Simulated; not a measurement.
# TbRu2B2, r2SCAN: a self-consistent calculation at fixed positions

Program: an electronic-structure code (development build), plane waves with its own PAW datasets. The cell is a crystal's, with a point defect. It was generated, and needn't be a real material.

## Input

Lengths are in Å, energies in eV and positions fractional. Keys for the starting density, mixing and convergence are left out.

```yaml
crystal:
  lattice:
    - [5.364005, -0.027689, -0.027839]
    - [-2.705981, 4.636371, 0.025445]
    - [-0.01525, 0.00729, 2.961855]
  atoms:
    - { symbol: Tb, position: [0.967925, 0.013309, 0.968325] }
    - { symbol: Ru, position: [0.500061, 0.011963, 0.502782] }
    - { symbol: Ru, position: [0.518622, 0.469835, 0.460968] }
    - { symbol: B, position: [0.306779, 0.624265, 0.982767] }
    - { symbol: B, position: [0.670294, 0.311321, 0.988956] }
kpoints:
  mp_grid: { grid: [4, 4, 6], shift: [0.5, 0.5, 0.0] }
magnetization:
  spin_polarized: false
scf:
  occupations: { method: fermi_dirac, width: 0.1323 }
hamiltonian:
  pseudopotentials: { kind: paw }
  xc: r2scan
basis:
  ecutwfc: 500
```

## Result

- Free energy: -22045.2603 eV per cell, -4409.0521 eV per atom (its zero depends on the PAW datasets)
- Energy extrapolated to zero smearing: -22045.1207 eV per cell
- Valence electrons: 57
- k-points at the start of the run: 48
- Spin: not polarised

Electrons near each atom are the smooth valence density's integral over a sphere (radii in Å: Tb 1.40, Ru 1.40, B 1.15). The spheres may overlap, only waves up to 11 Å⁻¹ are summed, and the values aren't ionic charges.

| Atom | Electrons |
|---|---|
| Tb 1 | 16.97 |
| Ru 2 | 15.70 |
| Ru 3 | 15.66 |
| B 4 | 2.59 |
| B 5 | 3.28 |

Long-wave Fourier components of the smooth valence density, as the integral over the cell of the density times exp(-iG·r), in electrons:

| h k l | d, Å | Re | Im |
|---|---|---|---|
| 1 -1 0 | 4.660 | 11.5 | -0.32 |
| 0 1 0 | 4.622 | 12.7 | -5.13 |
| 1 0 0 | 4.619 | -12.7 | 4.42 |
| 0 0 1 | 2.962 | -5.01 | 0.34 |
| 1 -2 0 | 2.684 | -4.22 | 5.97 |
| 2 -1 0 | 2.682 | 12.1 | 8.97 |
| 1 1 0 | 2.660 | 12.3 | 3.21 |
| 1 -1 -1 | 2.513 | 10.2 | 5.97 |
| 1 0 -1 | 2.501 | 24.4 | -2.61 |
| 0 1 1 | 2.499 | 8.19 | 4.97 |
| 0 1 -1 | 2.488 | 8.59 | -2.91 |
| 1 -1 1 | 2.487 | 7.82 | 5.47 |
| 1 0 1 | 2.486 | 24.0 | 4.61 |
| 2 -2 0 | 2.330 | 20.2 | 2.14 |

This state isn't known to be the ground state. Spin polarisation was switched off, and a magnetic state may lie much lower.
